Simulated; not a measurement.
# Bi2Si2O8, a composed functional: a self-consistent calculation at fixed positions

Program: an electronic-structure code (development build), plane waves with its own PAW datasets. The cell is a known structure type with other elements put in, at an estimated volume. It was generated, and needn't be a real material.

## Input

Lengths are in Å, energies in eV and positions fractional. Keys for the starting density, mixing and convergence are left out.

```yaml
crystal:
  lattice:
    - [-3.606495, 3.606495, 3.194919]
    - [3.606495, -3.606495, 3.194919]
    - [3.606495, 3.606495, -3.194919]
  atoms:
    - { symbol: Bi, position: [0.875, 0.125, 0.75] }
    - { symbol: Bi, position: [0.125, 0.875, 0.25] }
    - { symbol: Si, position: [0.375, 0.625, 0.75] }
    - { symbol: Si, position: [0.625, 0.375, 0.25] }
    - { symbol: O, position: [0.2836, 0.2104, 0.0732] }
    - { symbol: O, position: [0.2104, 0.6372, 0.9268] }
    - { symbol: O, position: [0.6372, 0.2104, 0.4268] }
    - { symbol: O, position: [0.2104, 0.2836, 0.5732] }
    - { symbol: O, position: [0.7164, 0.7896, 0.9268] }
    - { symbol: O, position: [0.7896, 0.7164, 0.4268] }
    - { symbol: O, position: [0.3628, 0.7896, 0.5732] }
    - { symbol: O, position: [0.7896, 0.3628, 0.0732] }
kpoints:
  mp_grid: { grid: [4, 4, 4], shift: [0.0, 0.0, 0.0] }
magnetization:
  spin_polarized: false
scf:
  occupations: { method: fermi_dirac }
  lower_state_search: "off"
hamiltonian:
  pseudopotentials: { kind: paw }
  xc: { exchange: { slater: 0.22, rpw86: 0.78 }, correlation: pbe }
basis:
  ecutwfc: 420
```

## Result

- Free energy: -30559.6696 eV per cell, -2546.6391 eV per atom (its zero depends on the PAW datasets)
- Energy extrapolated to zero smearing: -30559.5294 eV per cell
- Valence electrons: 86
- k-points at the start of the run: 13
- Spin: not polarised

Electrons near each atom are the smooth valence density's integral over a sphere (radii in Å: Bi 1.40, Si 1.40, O 0.95). The spheres may overlap, only waves up to 11 Å⁻¹ are summed, and the values aren't ionic charges.

| Atom | Electrons |
|---|---|
| Bi 1 | 12.45 |
| Bi 2 | 12.45 |
| Si 3 | 6.78 |
| Si 4 | 6.78 |
| O 5 | 5.72 |
| O 6 | 5.72 |
| O 7 | 5.72 |
| O 8 | 5.72 |
| O 9 | 5.72 |
| O 10 | 5.72 |
| O 11 | 5.72 |
| O 12 | 5.72 |

Long-wave Fourier components of the smooth valence density, as its integral over the cell times exp(-iG·r), in electrons:

| h k l | d, Å | Re | Im |
|---|---|---|---|
| 0 1 0 | 4.783 | 8.48 | 0.00 |
| 0 1 -1 | 4.783 | -8.48 | 0.00 |
| 1 0 0 | 4.783 | 8.48 | 0.00 |
| 1 0 -1 | 4.783 | 8.48 | 0.00 |
| 1 -1 -1 | 3.607 | 28.8 | 0.00 |
| 1 -1 1 | 3.607 | -28.8 | 0.00 |
| 0 1 1 | 2.880 | -0.72 | 0.00 |
| 0 1 -2 | 2.880 | 0.72 | 0.00 |
| 1 0 1 | 2.880 | 0.72 | 0.00 |
| 1 0 -2 | 2.880 | 0.72 | 0.00 |
| 1 -2 0 | 2.880 | 0.72 | 0.00 |
| 1 -2 1 | 2.880 | 0.72 | 0.00 |
| 2 -1 0 | 2.880 | 0.72 | 0.00 |
| 2 -1 -1 | 2.880 | -0.72 | 0.00 |

This state isn't known to be the ground state.
